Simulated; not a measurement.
# O6La2V2, r2SCAN +U: a self-consistent calculation at fixed positions

Program: an electronic-structure code (development build), plane waves with its own PAW datasets. The cell matches entry 4124856 of the Crystallography Open Database, at 1.012 times its volume per atom.

## Input

Lengths are in Å, energies in eV and positions fractional. Keys for the starting density, mixing and convergence are left out.

```yaml
crystal:
  lattice:
    - [3.92584624, 3.92584624, 0.0]
    - [0.0, 3.92584624, 3.92584624]
    - [3.92584624, 0.0, 3.92584624]
  atoms:
    - { symbol: O, position: [0.0, 0.5, 0.5] }
    - { symbol: O, position: [0.5, 0.0, 0.0] }
    - { symbol: O, position: [0.0, 0.5, 0.0] }
    - { symbol: O, position: [0.5, 0.0, 0.5] }
    - { symbol: O, position: [0.0, 0.0, 0.5] }
    - { symbol: O, position: [0.5, 0.5, 0.0] }
    - { symbol: La, position: [0.0, 0.0, 0.0] }
    - { symbol: La, position: [0.5, 0.5, 0.5] }
    - { symbol: V, position: [0.25, 0.25, 0.25] }
    - { symbol: V, position: [0.75, 0.75, 0.75] }
kpoints:
  mp_grid: { grid: [4, 4, 4], shift: [0.0, 0.0, 0.0] }
magnetization:
  spin_polarized: true
scf:
  occupations: { method: gaussian, width: 0.024 }
hamiltonian:
  pseudopotentials: { kind: paw }
  xc: r2scan
  hubbard:
    projectors: all-electron-ortho-atomic
    sites: [{ species: V, l: d, u: 6.76, j: 0.89 }]
basis:
  ecutwfc: 500
```

## Result

- Free energy: -21785.5062 eV per cell, -2178.5506 eV per atom (its zero depends on the PAW datasets)
- Energy extrapolated to zero smearing: -21785.5062 eV per cell
- Valence electrons: 84
- k-points at the start of the run: 36 (the crystal's symmetry wasn't imposed)
- Spin: collinear
- Total spin moment of the cell: about 0.0 μB

Electrons near each atom are the smooth valence density's integral over a sphere (radii in Å: O 0.95, La 1.40, V 1.40). The spheres may overlap, only waves up to 11 Å⁻¹ are summed, and the values aren't ionic charges. The spin moments are the program's own, from other spheres that don't overlap.

| Atom | Electrons | Spin moment, μB |
|---|---|---|
| O 1 | 5.80 | 0.00 |
| O 2 | 5.80 | 0.00 |
| O 3 | 5.80 | 0.00 |
| O 4 | 5.80 | 0.00 |
| O 5 | 5.80 | 0.00 |
| O 6 | 5.80 | 0.00 |
| La 7 | 8.05 | 0.00 |
| La 8 | 8.05 | 0.00 |
| V 9 | 13.14 | 1.49 |
| V 10 | 13.14 | -1.49 |

Long-wave Fourier components of the smooth valence density, as the integral over the cell of the density times exp(-iG·r), in electrons:

| h k l | d, Å | Re | Im |
|---|---|---|---|
| 1 0 1 | 3.926 | -18.2 | 0.00 |
| 1 1 0 | 3.926 | -18.2 | 0.00 |
| 0 1 1 | 3.926 | -18.2 | 0.00 |
| 0 1 -1 | 2.776 | 13.9 | 0.00 |
| 2 1 1 | 2.776 | 13.7 | 0.00 |
| 1 0 -1 | 2.776 | 13.8 | 0.00 |
| 1 1 2 | 2.776 | 13.8 | 0.00 |
| 1 2 1 | 2.776 | 13.8 | 0.00 |
| 1 -1 0 | 2.776 | 13.8 | 0.00 |
| 2 1 2 | 2.367 | 0.00 | 0.04 |
| 0 2 1 | 2.367 | 0.00 | 0.09 |
| 1 0 2 | 2.367 | 0.00 | -0.05 |
| 1 1 -1 | 2.367 | 0.00 | 0.05 |
| 1 2 0 | 2.367 | 0.00 | 0.05 |

This state isn't known to be the ground state.
